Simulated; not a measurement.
# Na2H4P2, PBE: a self-consistent calculation at fixed positions

Program: an electronic-structure code (development build), plane waves with its own PAW datasets. The cell is a known structure type with other elements put in, at an estimated volume. It was generated, and needn't be a real material.

## Input

Lengths are in Å, energies in eV and positions fractional. Keys for the starting density, mixing and convergence are left out.

```yaml
crystal:
  lattice:
    - [-2.419511, 2.419511, 3.394643]
    - [2.419511, -2.419511, 3.394643]
    - [2.419511, 2.419511, -3.394643]
  atoms:
    - { symbol: Na, position: [0.5, 0.5, 0.0] }
    - { symbol: Na, position: [0.25, 0.75, 0.5] }
    - { symbol: H, position: [0.375, 0.2489, 0.3739] }
    - { symbol: H, position: [0.7511, 0.125, 0.1261] }
    - { symbol: H, position: [0.875, 0.0011, 0.6261] }
    - { symbol: H, position: [0.9989, 0.625, 0.8739] }
    - { symbol: P, position: [0.0, 0.0, 0.0] }
    - { symbol: P, position: [0.75, 0.25, 0.5] }
kpoints:
  mp_grid: { grid: [5, 5, 5], shift: [0.0, 0.0, 0.0] }
magnetization:
  spin_polarized: false
scf:
  occupations: { method: cold, width: 0.0134 }
  lower_state_search: "off"
hamiltonian:
  pseudopotentials: { kind: paw }
  xc: pbe
basis:
  ecutwfc: 420
```

## Result

- Free energy: -4543.9283 eV per cell, -567.9910 eV per atom (its zero depends on the PAW datasets)
- Energy extrapolated to zero smearing: -4543.9283 eV per cell
- Valence electrons: 32
- k-points at the start of the run: 18
- Spin: not polarised

Electrons near each atom are the smooth valence density's integral over a sphere (radii in Å: Na 1.40, H 0.66, P 1.39). The spheres may overlap, only waves up to 11 Å⁻¹ are summed, and the values aren't ionic charges.

| Atom | Electrons |
|---|---|
| Na 1 | 8.39 |
| Na 2 | 8.39 |
| H 3 | 0.73 |
| H 4 | 0.73 |
| H 5 | 0.73 |
| H 6 | 0.73 |
| P 7 | 5.09 |
| P 8 | 5.09 |

Long-wave Fourier components of the smooth valence density, as its integral over the cell times exp(-iG·r), in electrons:

| h k l | d, Å | Re | Im |
|---|---|---|---|
| 0 1 0 | 3.941 | -3.69 | 3.69 |
| 0 1 -1 | 3.941 | -3.69 | -3.69 |
| 1 0 0 | 3.941 | -3.69 | -3.69 |
| 1 0 -1 | 3.941 | -3.69 | 3.69 |
| 1 -1 1 | 2.420 | 12.9 | 0.00 |
| 1 -1 -1 | 2.420 | 12.9 | 0.00 |
| 0 2 -1 | 2.410 | 13.9 | -1.51 |
| 1 1 0 | 2.410 | 13.9 | 1.51 |
| 1 1 -2 | 2.410 | 13.9 | 1.51 |
| 2 0 -1 | 2.410 | 13.9 | -1.51 |
| 0 1 1 | 2.062 | -6.08 | -4.80 |
| 0 1 -2 | 2.062 | -4.80 | 6.08 |
| 1 0 1 | 2.062 | -4.80 | 6.08 |
| 1 0 -2 | 2.062 | -6.08 | -4.80 |

This state isn't known to be the ground state.
